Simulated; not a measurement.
# SnF2N2H4, r2SCAN: a self-consistent calculation at fixed positions

Program: an electronic-structure code (development build), plane waves with its own PAW datasets. The cell matches entry 1519014 of the Crystallography Open Database, at 1.050 times its volume per atom.

## Input

Lengths are in Å, energies in eV and positions fractional. Keys for the starting density, mixing and convergence are left out.

```yaml
crystal:
  lattice:
    - [0.0, 3.312741, 0.0]
    - [5.451892, -1.656371, 0.0]
    - [1.392059, 0.0, -4.948116]
  atoms:
    - { symbol: Sn, position: [0.0, 0.0, 0.0] }
    - { symbol: F, position: [0.8812, 0.7624, 0.7537] }
    - { symbol: F, position: [0.1188, 0.2376, 0.2463] }
    - { symbol: "N", position: [0.6067, 0.2134, 0.7706] }
    - { symbol: "N", position: [0.3933, 0.7866, 0.2294] }
    - { symbol: H, position: [0.61, 0.22, 0.566] }
    - { symbol: H, position: [0.39, 0.78, 0.434] }
    - { symbol: H, position: [0.701, 0.402, 0.7762] }
    - { symbol: H, position: [0.299, 0.598, 0.2238] }
kpoints:
  mp_grid: { grid: [6, 4, 4], shift: [0.0, 0.5, 0.5] }
magnetization:
  spin_polarized: false
scf:
  occupations: { method: fermi_dirac }
  lower_state_search: "off"
hamiltonian:
  pseudopotentials: { kind: paw }
  xc: r2scan
basis:
  ecutwfc: 500
```

## Result

- Free energy: -8495.3436 eV per cell, -943.9271 eV per atom (its zero depends on the PAW datasets)
- Energy extrapolated to zero smearing: -8495.3436 eV per cell
- Valence electrons: 42
- k-points at the start of the run: 48
- Spin: not polarised

Electrons near each atom are the smooth valence density's integral over a sphere (radii in Å: Sn 1.40, F 0.96, N 1.02, H 0.66). The spheres may overlap, only waves up to 11 Å⁻¹ are summed, and the values aren't ionic charges.

| Atom | Electrons |
|---|---|
| Sn 1 | 12.48 |
| F 2 | 6.73 |
| F 3 | 6.73 |
| N 4 | 5.32 |
| N 5 | 5.32 |
| H 6 | 0.90 |
| H 7 | 0.90 |
| H 8 | 0.91 |
| H 9 | 0.91 |

Long-wave Fourier components of the smooth valence density, as its integral over the cell times exp(-iG·r), in electrons:

| h k l | d, Å | Re | Im |
|---|---|---|---|
| 0 1 0 | 5.248 | 13.2 | 0.00 |
| 0 0 1 | 4.948 | 11.2 | 0.00 |
| 0 1 1 | 4.215 | 6.91 | 0.00 |
| 0 1 -1 | 3.194 | 11.4 | 0.00 |
| 1 0 0 | 3.159 | 9.81 | 0.00 |
| 1 -1 0 | 3.159 | 9.81 | 0.00 |
| 1 0 1 | 2.767 | -4.71 | 0.00 |
| 1 -1 -1 | 2.767 | -4.71 | 0.00 |
| 0 2 1 | 2.632 | 7.61 | 0.00 |
| 0 2 0 | 2.624 | -9.07 | 0.00 |
| 1 0 -1 | 2.569 | 18.8 | 0.00 |
| 1 -1 1 | 2.569 | 18.8 | 0.00 |
| 0 1 2 | 2.516 | 6.21 | 0.00 |
| 0 0 2 | 2.474 | -8.86 | 0.00 |

This state isn't known to be the ground state.
